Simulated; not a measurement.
# SmO, PBE: a self-consistent calculation at fixed positions

Program: an electronic-structure code (development build), plane waves with its own PAW datasets. The cell is a slab in vacuum. It was generated, and needn't be a real material.

## Input

Lengths are in Å, energies in eV and positions fractional. Keys for the starting density, mixing and convergence are left out.

```yaml
crystal:
  lattice:
    - [3.508843, 0.0, 0.0]
    - [-1.829508, -3.031521, 0.0]
    - [0.0, 0.0, 18.4962636]
  atoms:
    - { symbol: Sm, position: [0.231555, 0.766407, 0.54044773] }
    - { symbol: O, position: [0.597081, 0.418694, 0.45955227] }
kpoints:
  mp_grid: { grid: [6, 6, 1], shift: [0.5, 0.0, 0.0] }
magnetization:
  spin_polarized: false
scf:
  occupations: { method: gaussian, width: 0.0315 }
  lower_state_search: "off"
hamiltonian:
  pseudopotentials: { kind: paw }
  xc: pbe
efield:
  axis: 3
  dipole_correction: true
basis:
  ecutwfc: 420
```

## Result

- Free energy: -8807.1118 eV per cell, -4403.5559 eV per atom (its zero depends on the PAW datasets)
- Energy extrapolated to zero smearing: -8807.1078 eV per cell
- Valence electrons: 22
- k-points at the start of the run: 18
- Spin: not polarised

Electrons near each atom are the smooth valence density's integral over a sphere (radii in Å: Sm 1.40, O 0.95). The spheres may overlap, only waves up to 11 Å⁻¹ are summed, and the values aren't ionic charges.

| Atom | Electrons |
|---|---|
| Sm 1 | 13.69 |
| O 2 | 5.41 |

Long-wave Fourier components of the smooth valence density, as its integral over the cell times exp(-iG·r), in electrons:

| h k l | d, Å | Re | Im |
|---|---|---|---|
| 0 0 1 | 18.496 | -20.9 | 2.35 |
| 0 0 2 | 9.248 | 17.9 | -4.18 |
| 0 0 3 | 6.165 | -13.7 | 5.23 |
| 0 0 4 | 4.624 | 9.05 | -5.54 |
| 0 0 5 | 3.699 | -4.51 | 5.24 |
| 0 0 6 | 3.083 | 0.57 | -4.53 |
| 1 -1 0 | 3.069 | -6.62 | -5.99 |
| 0 1 0 | 3.031 | -3.02 | 6.44 |
| 1 -1 1 | 3.028 | 5.80 | 3.13 |
| 1 -1 -1 | 3.028 | 6.87 | 8.38 |
| 1 0 0 | 3.004 | -2.65 | -5.99 |
| 0 1 1 | 2.992 | 0.22 | -4.97 |
| 0 1 -1 | 2.992 | 5.59 | -7.35 |
| 1 0 1 | 2.965 | 5.31 | 6.88 |

This state isn't known to be the ground state.
